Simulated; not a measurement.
# Sm2O2S4Nd2, a composed functional: a self-consistent calculation at fixed positions

Program: an electronic-structure code (development build), plane waves with its own PAW datasets. The cell is a known structure type with other elements put in, then strained and with its atoms displaced. It was generated, and needn't be a real material.

## Input

Lengths are in Å, energies in eV and positions fractional. Keys for the starting density, mixing and convergence are left out.

```yaml
crystal:
  lattice:
    - [0.000169, 0.001883, 3.922579]
    - [0.035742, -8.425746, -0.004046]
    - [6.097378, -0.003665, 1.961553]
  atoms:
    - { symbol: Sm, position: [0.548368, 0.491418, 0.993149] }
    - { symbol: Sm, position: [0.991127, 0.016256, 0.97381] }
    - { symbol: O, position: [0.876589, 0.944068, 0.328383] }
    - { symbol: O, position: [0.181748, 0.036956, 0.63534] }
    - { symbol: S, position: [0.616245, 0.800268, 0.868912] }
    - { symbol: S, position: [0.423075, 0.216106, 0.072155] }
    - { symbol: Nd, position: [0.310209, 0.822754, 0.462343] }
    - { symbol: Nd, position: [0.704522, 0.207248, 0.52185] }
    - { symbol: S, position: [0.879771, 0.536961, 0.259216] }
    - { symbol: S, position: [0.080932, 0.470247, 0.70654] }
kpoints:
  mp_grid: { grid: [5, 2, 3], shift: [0.5, 0.0, 0.0] }
magnetization:
  spin_polarized: false
scf:
  occupations: { method: fermi_dirac }
  lower_state_search: standard
hamiltonian:
  pseudopotentials: { kind: paw }
  xc: { exchange: r2scan, correlation: pbesol }
basis:
  ecutwfc: 500
```

## Result

- Free energy: -36027.8593 eV per cell, -3602.7859 eV per atom (its zero depends on the PAW datasets)
- Energy extrapolated to zero smearing: -36027.3358 eV per cell
- Valence electrons: 96
- k-points at the start of the run: 16
- Spin: not polarised

Electrons near each atom are the smooth valence density's integral over a sphere (radii in Å: Sm 1.40, O 0.95, S 1.32, Nd 1.40). The spheres may overlap, only waves up to 11 Å⁻¹ are summed, and the values aren't ionic charges.

| Atom | Electrons |
|---|---|
| Sm 1 | 14.09 |
| Sm 2 | 13.99 |
| O 3 | 5.73 |
| O 4 | 5.84 |
| S 5 | 5.49 |
| S 6 | 5.64 |
| Nd 7 | 11.54 |
| Nd 8 | 11.38 |
| S 9 | 5.47 |
| S 10 | 5.51 |

Long-wave Fourier components of the smooth valence density, as its integral over the cell times exp(-iG·r), in electrons:

| h k l | d, Å | Re | Im |
|---|---|---|---|
| 0 1 0 | 8.426 | 11.9 | -2.24 |
| 0 0 1 | 6.097 | 4.48 | 2.24 |
| 0 1 1 | 4.951 | -6.86 | -1.03 |
| 0 1 -1 | 4.928 | -12.9 | -3.03 |
| 0 2 0 | 4.213 | 18.3 | 3.02 |
| 1 0 1 | 3.734 | 1.94 | 4.96 |
| 1 0 0 | 3.734 | 0.84 | 4.49 |
| 0 2 1 | 3.474 | 21.9 | -1.64 |
| 0 2 -1 | 3.458 | 18.1 | -4.64 |
| 1 -1 0 | 3.417 | 8.97 | -5.31 |
| 1 1 1 | 3.415 | 8.74 | -0.10 |
| 1 -1 1 | 3.413 | 27.8 | 0.10 |
| 1 1 0 | 3.411 | 22.7 | -4.59 |
| 0 0 2 | 3.049 | 22.8 | 3.55 |

This state isn't known to be the ground state.
